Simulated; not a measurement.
# Zr, PBE: a self-consistent calculation at fixed positions

Program: an electronic-structure code (development build), plane waves with its own PAW datasets. The cell is a known structure type with other elements put in, at an estimated volume. It was generated, and needn't be a real material.

## Input

Lengths are in Å, energies in eV and positions fractional. Keys for the starting density, mixing and convergence are left out.

```yaml
crystal:
  lattice:
    - [-1.575376, 1.575376, 1.575376]
    - [1.575376, -1.575376, 1.575376]
    - [1.575376, 1.575376, -1.575376]
  atoms:
    - { symbol: Zr, position: [0.0, 0.0, 0.0] }
kpoints:
  mp_grid: { grid: [8, 8, 8], shift: [0.5, 0.5, 0.5] }
magnetization:
  spin_polarized: false
scf:
  occupations: { method: fermi_dirac }
  lower_state_search: "off"
hamiltonian:
  pseudopotentials: { kind: paw }
  xc: pbe
basis:
  ecutwfc: 420
```

## Result

- Free energy: -4182.7209 eV per cell, -4182.7209 eV per atom (its zero depends on the PAW datasets)
- Energy extrapolated to zero smearing: -4182.7040 eV per cell
- Valence electrons: 12
- k-points at the start of the run: 26
- Spin: not polarised

Electrons near each atom are the smooth valence density's integral over a sphere (radii in Å: Zr 1.40). The spheres may overlap, only waves up to 11 Å⁻¹ are summed, and the values aren't ionic charges.

| Atom | Electrons |
|---|---|
| Zr 1 | 10.91 |

Long-wave Fourier components of the smooth valence density, as its integral over the cell times exp(-iG·r), in electrons:

| h k l | d, Å | Re | Im |
|---|---|---|---|
| 0 0 1 | 2.228 | 3.89 | 0.00 |
| 0 1 0 | 2.228 | 3.89 | 0.00 |
| 0 1 -1 | 2.228 | 3.89 | 0.00 |
| 1 0 0 | 2.228 | 3.89 | 0.00 |
| 1 0 -1 | 2.228 | 3.89 | 0.00 |
| 1 -1 0 | 2.228 | 3.89 | 0.00 |
| 1 1 -1 | 1.575 | 1.68 | 0.00 |
| 1 -1 1 | 1.575 | 1.68 | 0.00 |
| 1 -1 -1 | 1.575 | 1.68 | 0.00 |
| 0 1 1 | 1.286 | 0.62 | 0.00 |
| 0 1 -2 | 1.286 | 0.62 | 0.00 |
| 0 2 -1 | 1.286 | 0.62 | 0.00 |
| 1 0 1 | 1.286 | 0.62 | 0.00 |
| 1 0 -2 | 1.286 | 0.62 | 0.00 |

This state isn't known to be the ground state.
